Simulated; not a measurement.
# BiAgCs2Br6, r2SCAN: a self-consistent calculation at fixed positions

Program: an electronic-structure code (development build), plane waves with its own PAW datasets. The cell is a known structure type with other elements put in, then strained and with its atoms displaced. It was generated, and needn't be a real material.

## Input

Lengths are in Å, energies in eV and positions fractional. Keys for the starting density, mixing and convergence are left out.

```yaml
crystal:
  lattice:
    - [0.073539, 5.606951, 5.732595]
    - [5.735854, 0.003626, 5.802507]
    - [5.693441, 5.634451, 0.046039]
  atoms:
    - { symbol: Bi, position: [0.001968, 0.990517, 0.000544] }
    - { symbol: Ag, position: [0.500176, 0.49344, 0.509251] }
    - { symbol: Cs, position: [0.754014, 0.751417, 0.751021] }
    - { symbol: Cs, position: [0.25984, 0.237141, 0.249498] }
    - { symbol: Br, position: [0.754601, 0.740372, 0.254755] }
    - { symbol: Br, position: [0.247574, 0.248061, 0.750419] }
    - { symbol: Br, position: [0.246093, 0.756002, 0.752848] }
    - { symbol: Br, position: [0.761018, 0.248838, 0.245969] }
    - { symbol: Br, position: [0.751938, 0.234484, 0.761527] }
    - { symbol: Br, position: [0.246394, 0.750941, 0.243074] }
kpoints:
  mp_grid: { grid: [3, 3, 3], shift: [0.5, 0.5, 0.0] }
magnetization:
  spin_polarized: false
scf:
  occupations: { method: fermi_dirac, width: 0.0187 }
  lower_state_search: "off"
hamiltonian:
  pseudopotentials: { kind: paw }
  xc: r2scan
basis:
  ecutwfc: 500
```

## Result

- Free energy: -48156.9362 eV per cell, -4815.6936 eV per atom (its zero depends on the PAW datasets)
- Energy extrapolated to zero smearing: -48156.9362 eV per cell
- Valence electrons: 94
- k-points at the start of the run: 14
- Spin: not polarised

Electrons near each atom are the smooth valence density's integral over a sphere (radii in Å: Bi 1.40, Ag 1.40, Cs 1.40, Br 1.40). The spheres may overlap, only waves up to 11 Å⁻¹ are summed, and the values aren't ionic charges.

| Atom | Electrons |
|---|---|
| Bi 1 | 12.62 |
| Ag 2 | 17.84 |
| Cs 3 | 6.66 |
| Cs 4 | 6.66 |
| Br 5 | 6.09 |
| Br 6 | 6.09 |
| Br 7 | 6.12 |
| Br 8 | 6.10 |
| Br 9 | 6.12 |
| Br 10 | 6.12 |

Long-wave Fourier components of the smooth valence density, as its integral over the cell times exp(-iG·r), in electrons:

| h k l | d, Å | Re | Im |
|---|---|---|---|
| 1 1 1 | 6.605 | -4.66 | 0.83 |
| 0 1 0 | 6.599 | -3.40 | 0.03 |
| 0 0 1 | 6.535 | -3.74 | 0.92 |
| 1 0 0 | 6.493 | -3.84 | -0.12 |
| 1 1 0 | 5.744 | 27.1 | 1.15 |
| 0 1 1 | 5.677 | 27.1 | 0.66 |
| 1 0 1 | 5.619 | 27.1 | -0.97 |
| 1 2 1 | 4.079 | 25.5 | 2.36 |
| 0 1 -1 | 4.025 | 25.4 | 1.32 |
| 2 1 1 | 4.008 | 25.3 | -1.37 |
| 1 1 2 | 4.005 | 25.3 | -0.79 |
| 1 0 -1 | 3.997 | 25.3 | 0.69 |
| 1 -1 0 | 3.982 | 25.2 | -2.03 |
| 1 2 0 | 3.474 | -4.67 | -0.12 |

This state isn't known to be the ground state.
